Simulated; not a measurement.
# NbH2, PBE +U: a self-consistent calculation at fixed positions

Program: an electronic-structure code (development build), plane waves with its own PAW datasets. The cell is a known structure type with other elements put in, then strained and with its atoms displaced. It was generated, and needn't be a real material.

## Input

Lengths are in Å, energies in eV and positions fractional. Keys for the starting density, mixing and convergence are left out.

```yaml
crystal:
  lattice:
    - [-0.003159, 2.200699, 2.203936]
    - [2.196684, -0.000766, 2.201544]
    - [2.198888, 2.200511, -0.002971]
  atoms:
    - { symbol: Nb, position: [0.037099, 0.903449, 0.060784] }
    - { symbol: H, position: [0.2753, 0.192631, 0.197698] }
    - { symbol: H, position: [0.665692, 0.74277, 0.790473] }
kpoints:
  mp_grid: { grid: [7, 7, 7], shift: [0.0, 0.5, 0.5] }
magnetization:
  spin_polarized: false
scf:
  occupations: { method: fermi_dirac }
hamiltonian:
  pseudopotentials: { kind: paw }
  xc: pbe
  hubbard:
    projectors: all-electron-ortho-atomic
    sites: [{ species: Nb, l: d, u_eff: 3.4 }]
basis:
  ecutwfc: 420
```

## Result

- Free energy: -4579.6586 eV per cell, -1526.5529 eV per atom (its zero depends on the PAW datasets)
- Energy extrapolated to zero smearing: -4579.6433 eV per cell
- Valence electrons: 15
- k-points at the start of the run: 172
- Spin: not polarised

Electrons near each atom are the smooth valence density's integral over a sphere (radii in Å: Nb 1.40, H 0.66). The spheres may overlap, only waves up to 11 Å⁻¹ are summed, and the values aren't ionic charges.

| Atom | Electrons |
|---|---|
| Nb 1 | 11.86 |
| H 2 | 0.83 |
| H 3 | 0.85 |

Eigenvalues of the Hubbard occupation matrices (for one spin):

- Nb 1 4d: 0.39 0.42 0.46 0.48 0.51

Long-wave Fourier components of the smooth valence density, as its integral over the cell times exp(-iG·r), in electrons:

| h k l | d, Å | Re | Im |
|---|---|---|---|
| 1 0 0 | 2.544 | 4.93 | -1.37 |
| 0 0 1 | 2.544 | 5.47 | -2.05 |
| 0 1 0 | 2.541 | 4.70 | 3.19 |
| 1 1 1 | 2.539 | 5.38 | -0.12 |
| 1 1 0 | 2.204 | 3.18 | 1.22 |
| 1 0 1 | 2.201 | 2.61 | -2.82 |
| 0 1 1 | 2.199 | 3.41 | 0.77 |
| 1 0 -1 | 1.559 | 2.51 | 0.39 |
| 0 1 -1 | 1.558 | 1.77 | 1.82 |
| 2 1 1 | 1.557 | 2.45 | -0.08 |
| 1 -1 0 | 1.556 | 1.94 | -1.50 |
| 1 1 2 | 1.555 | 2.43 | -0.50 |
| 1 2 1 | 1.555 | 2.17 | 1.51 |
| 1 1 -1 | 1.330 | 0.61 | 0.68 |

This state isn't known to be the ground state.
